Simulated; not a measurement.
# Lu2O4Cu2, r2SCAN: a self-consistent calculation at fixed positions

Program: an electronic-structure code (development build), plane waves with its own PAW datasets. The cell is a known structure type with other elements put in, at an estimated volume. It was generated, and needn't be a real material.

## Input

Lengths are in Å, energies in eV and positions fractional. Keys for the starting density, mixing and convergence are left out.

```yaml
crystal:
  lattice:
    - [1.718759, 2.976974, 0.0]
    - [-1.718759, 2.976974, 0.0]
    - [0.0, 0.0, 11.076955]
  atoms:
    - { symbol: Lu, position: [0.0, 0.0, 0.0] }
    - { symbol: Lu, position: [0.0, 0.0, 0.5] }
    - { symbol: O, position: [0.3333, 0.3334, 0.0905] }
    - { symbol: O, position: [0.6666, 0.6667, 0.5905] }
    - { symbol: O, position: [0.3333, 0.3334, 0.4095] }
    - { symbol: O, position: [0.6667, 0.6667, 0.9095] }
    - { symbol: Cu, position: [0.3333, 0.3334, 0.25] }
    - { symbol: Cu, position: [0.6666, 0.6667, 0.75] }
kpoints:
  mp_grid: { grid: [6, 6, 2], shift: [0.0, 0.0, 0.5] }
magnetization:
  spin_polarized: false
scf:
  occupations: { method: fermi_dirac, width: 0.0196 }
  lower_state_search: "off"
hamiltonian:
  pseudopotentials: { kind: paw }
  xc: r2scan
basis:
  ecutwfc: 500
```

## Result

- Free energy: -45034.3521 eV per cell, -5629.2940 eV per atom (its zero depends on the PAW datasets)
- Energy extrapolated to zero smearing: -45034.3521 eV per cell
- Valence electrons: 112
- k-points at the start of the run: 36
- Spin: not polarised

Electrons near each atom are the smooth valence density's integral over a sphere (radii in Å: Lu 1.40, O 0.95, Cu 1.40). The spheres may overlap, only waves up to 11 Å⁻¹ are summed, and the values aren't ionic charges.

| Atom | Electrons |
|---|---|
| Lu 1 | 23.12 |
| Lu 2 | 23.12 |
| O 3 | 5.85 |
| O 4 | 5.85 |
| O 5 | 5.85 |
| O 6 | 5.85 |
| Cu 7 | 19.30 |
| Cu 8 | 19.30 |

Long-wave Fourier components of the smooth valence density, as the integral over the cell of the density times exp(-iG·r), in electrons:

| h k l | d, Å | Re | Im |
|---|---|---|---|
| 0 0 2 | 5.538 | 18.3 | 0.00 |
| 0 1 0 | 2.977 | 10.7 | 0.01 |
| 1 0 0 | 2.977 | 10.7 | -0.01 |
| 1 1 0 | 2.977 | 10.7 | 0.00 |
| 0 1 1 | 2.875 | -32.9 | 0.01 |
| 0 1 -1 | 2.875 | 32.9 | -0.01 |
| 1 0 1 | 2.875 | -32.9 | -0.01 |
| 1 0 -1 | 2.875 | 32.9 | 0.01 |
| 1 1 1 | 2.875 | 32.9 | 0.00 |
| 1 1 -1 | 2.875 | -32.9 | 0.00 |
| 0 0 4 | 2.769 | 50.1 | 0.00 |
| 0 1 2 | 2.622 | 41.8 | 0.00 |
| 0 1 -2 | 2.622 | 41.8 | 0.00 |
| 1 0 2 | 2.622 | 41.8 | 0.01 |

This state isn't known to be the ground state.
